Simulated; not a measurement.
# S5Cs2Nb2Li2, r2SCAN: a self-consistent calculation at fixed positions

Program: an electronic-structure code (development build), plane waves with its own PAW datasets. The system is an isolated atom, molecule or cluster in a periodic box.

## Input

Lengths are in Å, energies in eV and positions fractional. Keys for the starting density, mixing and convergence are left out.

```yaml
crystal:
  lattice:
    - [16.094828, 0.0, 0.0]
    - [0.0, 16.094828, 0.0]
    - [0.0, 0.0, 16.094828]
  atoms:
    - { symbol: S, position: [0.507680206, 0.314000407, 0.643257348] }
    - { symbol: Cs, position: [0.294141194, 0.430178668, 0.635521163] }
    - { symbol: Cs, position: [0.614607884, 0.721853491, 0.447238021] }
    - { symbol: S, position: [0.413541054, 0.613831021, 0.434896108] }
    - { symbol: S, position: [0.495208024, 0.538201138, 0.647863077] }
    - { symbol: Nb, position: [0.341025153, 0.500159494, 0.390667921], spin: 1 }
    - { symbol: Nb, position: [0.567723925, 0.651872665, 0.692091264], spin: 1 }
    - { symbol: S, position: [0.63801788, 0.498158649, 0.44077321] }
    - { symbol: Li, position: [0.5, 0.5, 0.5] }
    - { symbol: Li, position: [0.408749078, 0.652032159, 0.582759185] }
    - { symbol: S, position: [0.411090254, 0.389184392, 0.439501837] }
kpoints:
  mp_grid: { grid: [1, 1, 1], shift: [0.0, 0.0, 0.0] }
magnetization:
  spin_polarized: true
scf:
  occupations: { method: fermi_dirac }
hamiltonian:
  pseudopotentials: { kind: paw }
  xc: r2scan
basis:
  ecutwfc: 500
```

## Result

- Free energy: -25435.3095 eV per cell, -2312.3009 eV per atom (its zero depends on the PAW datasets)
- Energy extrapolated to zero smearing: -25435.2291 eV per cell
- Valence electrons: 80
- k-points at the start of the run: 1
- Spin: collinear
- Total spin moment of the cell: about 4.0 μB

Electrons near each atom are the smooth valence density's integral over a sphere (radii in Å: S 1.32, Cs 1.40, Nb 1.40, Li 1.40). The spheres may overlap, only waves up to 11 Å⁻¹ are summed, and the values aren't ionic charges. The spin moments are the program's own, from other spheres that don't overlap.

| Atom | Electrons | Spin moment, μB |
|---|---|---|
| S 1 | 4.88 | -1.23 |
| Cs 2 | 6.66 | 0.01 |
| Cs 3 | 6.67 | 0.03 |
| S 4 | 5.40 | -0.04 |
| S 5 | 5.36 | -0.10 |
| Nb 6 | 11.33 | 1.03 |
| Nb 7 | 11.24 | 1.67 |
| S 8 | 5.00 | -0.58 |
| Li 9 | 2.82 | 0.01 |
| Li 10 | 2.50 | 0.02 |
| S 11 | 5.32 | -0.10 |

Long-wave Fourier components of the smooth valence density, as its integral over the cell times exp(-iG·r), in electrons:

| h k l | d, Å | Re | Im |
|---|---|---|---|
| 0 0 1 | 16.095 | -57.0 | 11.4 |
| 0 1 0 | 16.095 | -56.8 | 12.8 |
| 1 0 0 | 16.095 | -58.4 | -10.7 |
| 0 1 1 | 11.381 | 38.8 | -13.3 |
| 0 1 -1 | 11.381 | 42.9 | -2.72 |
| 1 0 1 | 11.381 | 37.0 | -2.55 |
| 1 0 -1 | 11.381 | 44.9 | 20.0 |
| 1 1 0 | 11.381 | 28.9 | 2.30 |
| 1 -1 0 | 11.381 | 50.5 | 26.0 |
| 1 1 1 | 9.292 | -14.6 | -2.13 |
| 1 1 -1 | 9.292 | -28.2 | -5.75 |
| 1 -1 1 | 9.292 | -35.3 | -8.69 |
| 1 -1 -1 | 9.292 | -35.0 | -27.3 |
| 0 0 2 | 8.047 | 11.6 | -0.42 |

This state isn't known to be the ground state.
